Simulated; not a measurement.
# H4Ba2Ga4As, PBE: a self-consistent calculation at fixed positions

Program: an electronic-structure code (development build), plane waves with its own PAW datasets. The cell is a crystal's, with a point defect. It was generated, and needn't be a real material.

## Input

Lengths are in Å, energies in eV and positions fractional. Keys for the starting density, mixing and convergence are left out.

```yaml
crystal:
  lattice:
    - [2.170232, 3.985216, -5.042692]
    - [-2.269056, 3.931529, -0.088653]
    - [2.268017, 3.820186, 4.955776]
  atoms:
    - { symbol: H, position: [0.098481, 0.343948, 0.239628] }
    - { symbol: H, position: [0.597916, 0.324559, 0.734961] }
    - { symbol: H, position: [0.41246, 0.666339, 0.257476] }
    - { symbol: H, position: [0.889229, 0.674543, 0.776666] }
    - { symbol: Ba, position: [0.996526, 0.992266, 0.99636] }
    - { symbol: Ba, position: [0.521426, 0.965505, 0.497049] }
    - { symbol: Ga, position: [0.4401, 0.299648, 0.922032] }
    - { symbol: Ga, position: [0.928569, 0.307035, 0.414344] }
    - { symbol: Ga, position: [0.053338, 0.686197, 0.579271] }
    - { symbol: Ga, position: [0.577141, 0.627221, 0.113274] }
    - { symbol: As, position: [0.729639, 0.745806, 0.927427] }
kpoints:
  mp_grid: { grid: [3, 5, 3], shift: [0.5, 0.5, 0.0] }
magnetization:
  spin_polarized: false
scf:
  occupations: { method: methfessel_paxton, width: 0.1449 }
  lower_state_search: "off"
hamiltonian:
  pseudopotentials: { kind: paw }
  xc: pbe
total_charge: 1
basis:
  ecutwfc: 420
```

## Result

- Free energy: -31955.7429 eV per cell, -2905.0675 eV per atom (its zero depends on the PAW datasets)
- Energy extrapolated to zero smearing: -31955.7452 eV per cell
- Valence electrons: 90
- k-points at the start of the run: 23
- Spin: not polarised

Electrons near each atom are the smooth valence density's integral over a sphere (radii in Å: H 0.66, Ba 1.40, Ga 1.40, As 1.40). The spheres may overlap, only waves up to 11 Å⁻¹ are summed, and the values aren't ionic charges.

| Atom | Electrons |
|---|---|
| H 1 | 0.64 |
| H 2 | 0.65 |
| H 3 | 0.70 |
| H 4 | 0.74 |
| Ba 5 | 7.51 |
| Ba 6 | 7.41 |
| Ga 7 | 12.06 |
| Ga 8 | 12.11 |
| Ga 9 | 12.01 |
| Ga 10 | 13.63 |
| As 11 | 15.52 |

Long-wave Fourier components of the smooth valence density, as its integral over the cell times exp(-iG·r), in electrons:

| h k l | d, Å | Re | Im |
|---|---|---|---|
| 0 0 1 | 6.123 | 11.0 | 3.39 |
| 1 0 0 | 6.121 | -1.30 | 17.0 |
| 1 0 -1 | 4.996 | -24.8 | 9.14 |
| 1 1 0 | 4.192 | -9.40 | -1.45 |
| 0 1 1 | 4.072 | -7.01 | 9.92 |
| 1 1 1 | 3.915 | -21.1 | -7.24 |
| 0 1 0 | 3.914 | -9.81 | 10.5 |
| 1 0 1 | 3.873 | -20.9 | 10.1 |
| 1 1 -1 | 3.133 | 19.0 | 7.38 |
| 2 1 0 | 3.133 | 20.5 | -8.10 |
| 0 0 2 | 3.062 | 26.4 | 7.32 |
| 1 0 -2 | 3.061 | 9.23 | 5.73 |
| 2 0 0 | 3.060 | 22.7 | -3.29 |
| 2 0 -1 | 3.059 | -9.84 | 1.73 |

This state isn't known to be the ground state.
